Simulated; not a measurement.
# O4Li2Co2, a composed functional +U: a self-consistent calculation at fixed positions

Program: an electronic-structure code (development build), plane waves with its own PAW datasets. The cell is a known structure type with other elements put in, at an estimated volume. It was generated, and needn't be a real material.

## Input

Lengths are in Å, energies in eV and positions fractional. Keys for the starting density, mixing and convergence are left out.

```yaml
crystal:
  lattice:
    - [0.0, 5.18056, 0.0]
    - [2.549524, -1.29514, 0.0]
    - [-0.516018, -1.29514, -4.813971]
  atoms:
    - { symbol: O, position: [0.2415, 0.761, 0.205] }
    - { symbol: O, position: [0.7415, 0.761, 0.205] }
    - { symbol: O, position: [0.2585, 0.239, 0.795] }
    - { symbol: O, position: [0.7585, 0.239, 0.795] }
    - { symbol: Li, position: [0.0, 0.5, 0.5] }
    - { symbol: Li, position: [0.5, 0.5, 0.5] }
    - { symbol: Co, position: [0.0, 0.0, 0.0], spin: 3.0 }
    - { symbol: Co, position: [0.5, 0.0, 0.0], spin: -3.0 }
kpoints:
  mp_grid: { grid: [4, 7, 4], shift: [0.5, 0.0, 0.0] }
magnetization:
  spin_polarized: true
scf:
  occupations: { method: fermi_dirac }
hamiltonian:
  pseudopotentials: { kind: paw }
  xc: { exchange: r2scan, correlation: pbesol }
  hubbard:
    projectors: all-electron-ortho-atomic
    sites: [{ species: Co, l: d, u: 7.1, j: 0.59 }]
basis:
  ecutwfc: 500
```

## Result

- Free energy: -12959.7221 eV per cell, -1619.9653 eV per atom (its zero depends on the PAW datasets)
- Energy extrapolated to zero smearing: -12959.7221 eV per cell
- Valence electrons: 64
- k-points at the start of the run: 56
- Spin: collinear, with every site's spin moment under 0.01 μB

Electrons near each atom are the smooth valence density's integral over a sphere (radii in Å: O 0.95, Li 1.40, Co 1.39). The spheres may overlap, only waves up to 11 Å⁻¹ are summed, and the values aren't ionic charges.

| Atom | Electrons |
|---|---|
| O 1 | 5.93 |
| O 2 | 5.93 |
| O 3 | 5.93 |
| O 4 | 5.93 |
| Li 5 | 3.26 |
| Li 6 | 3.26 |
| Co 7 | 18.64 |
| Co 8 | 18.64 |

Long-wave Fourier components of the smooth valence density, as its integral over the cell times exp(-iG·r), in electrons:

| h k l | d, Å | Re | Im |
|---|---|---|---|
| 0 0 1 | 4.814 | 30.8 | 0.00 |
| 0 1 0 | 2.535 | 20.4 | 0.00 |
| 0 0 2 | 2.407 | 12.2 | 0.00 |
| 0 1 -1 | 2.349 | 10.7 | 0.00 |
| 2 0 -1 | 2.268 | 15.2 | 0.00 |
| 2 -1 0 | 2.268 | 15.2 | 0.00 |
| 2 0 0 | 2.219 | 9.85 | 0.00 |
| 2 -1 -1 | 2.219 | 9.85 | 0.00 |
| 0 1 1 | 2.151 | 36.6 | 0.00 |
| 2 0 -2 | 1.918 | 31.7 | 0.00 |
| 2 -1 1 | 1.918 | 31.6 | 0.00 |
| 0 1 -2 | 1.847 | 8.50 | 0.00 |
| 2 0 1 | 1.831 | 10.8 | 0.00 |
| 2 -1 -2 | 1.831 | 10.8 | 0.00 |

This state isn't known to be the ground state.
